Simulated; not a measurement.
# Ti4F4N4, r2SCAN: a self-consistent calculation at fixed positions

Program: an electronic-structure code (development build), plane waves with its own PAW datasets. The cell is a known structure type with other elements put in, at an estimated volume. It was generated, and needn't be a real material.

## Input

Lengths are in Å, energies in eV and positions fractional. Keys for the starting density, mixing and convergence are left out.

```yaml
crystal:
  lattice:
    - [0.0, 4.93767406, 0.0]
    - [-1.42538531, 2.46883703, 9.32273813]
    - [1.42538531, 2.46883703, 9.32273813]
  atoms:
    - { symbol: Ti, position: [0.49998, 0.50002, 0.50002] }
    - { symbol: Ti, position: [0.99998, 2.0e-05, 2.0e-05] }
    - { symbol: Ti, position: [0.24998, 0.75002, 0.75002] }
    - { symbol: Ti, position: [0.74998, 0.25002, 0.25002] }
    - { symbol: F, position: [0.21005, 0.12335, 0.12325] }
    - { symbol: F, position: [0.71005, 0.62335, 0.62325] }
    - { symbol: F, position: [0.29335, 0.37335, 0.37325] }
    - { symbol: F, position: [0.79335, 0.87335, 0.87325] }
    - { symbol: "N", position: [0.11765, 0.54895, 0.54905] }
    - { symbol: "N", position: [0.61765, 0.04895, 0.04905] }
    - { symbol: "N", position: [0.03435, 0.29895, 0.29905] }
    - { symbol: "N", position: [0.53435, 0.79895, 0.79905] }
kpoints:
  mp_grid: { grid: [4, 6, 6], shift: [0.0, 0.0, 0.0] }
magnetization:
  spin_polarized: true
scf:
  occupations: { method: fermi_dirac }
hamiltonian:
  pseudopotentials: { kind: paw }
  xc: r2scan
basis:
  ecutwfc: 500
```

## Result

- Free energy: -14791.7850 eV per cell, -1232.6487 eV per atom (its zero depends on the PAW datasets)
- Energy extrapolated to zero smearing: -14791.7697 eV per cell
- Valence electrons: 96
- k-points at the start of the run: 76
- Spin: collinear, with every site's spin moment under 0.01 μB

Electrons near each atom are the smooth valence density's integral over a sphere (radii in Å: Ti 1.40, F 0.96, N 1.02). The spheres may overlap, only waves up to 11 Å⁻¹ are summed, and the values aren't ionic charges.

| Atom | Electrons |
|---|---|
| Ti 1 | 11.84 |
| Ti 2 | 11.84 |
| Ti 3 | 11.84 |
| Ti 4 | 11.84 |
| F 5 | 6.63 |
| F 6 | 6.63 |
| F 7 | 6.63 |
| F 8 | 6.63 |
| N 9 | 5.00 |
| N 10 | 5.00 |
| N 11 | 5.00 |
| N 12 | 5.00 |

Long-wave Fourier components of the smooth valence density, as its integral over the cell times exp(-iG·r), in electrons:

| h k l | d, Å | Re | Im |
|---|---|---|---|
| 0 2 2 | 4.661 | 17.4 | -17.6 |
| 1 0 1 | 2.469 | 8.98 | 0.00 |
| 1 1 0 | 2.469 | 8.98 | 0.00 |
| 2 1 1 | 2.469 | 8.99 | 0.00 |
| 1 0 -1 | 2.387 | 11.0 | 7.65 |
| 1 1 2 | 2.387 | -11.0 | 7.65 |
| 1 2 1 | 2.387 | -11.0 | 7.66 |
| 1 -1 0 | 2.387 | 11.0 | 7.66 |
| 2 0 0 | 2.387 | -11.0 | -7.66 |
| 2 2 2 | 2.387 | 11.0 | -7.66 |
| 0 4 4 | 2.331 | 34.7 | -6.25 |
| 1 2 3 | 2.182 | 28.5 | 4.80 |
| 1 -2 -1 | 2.182 | 28.5 | -4.79 |
| 1 -1 -2 | 2.182 | 28.5 | -4.80 |

This state isn't known to be the ground state.
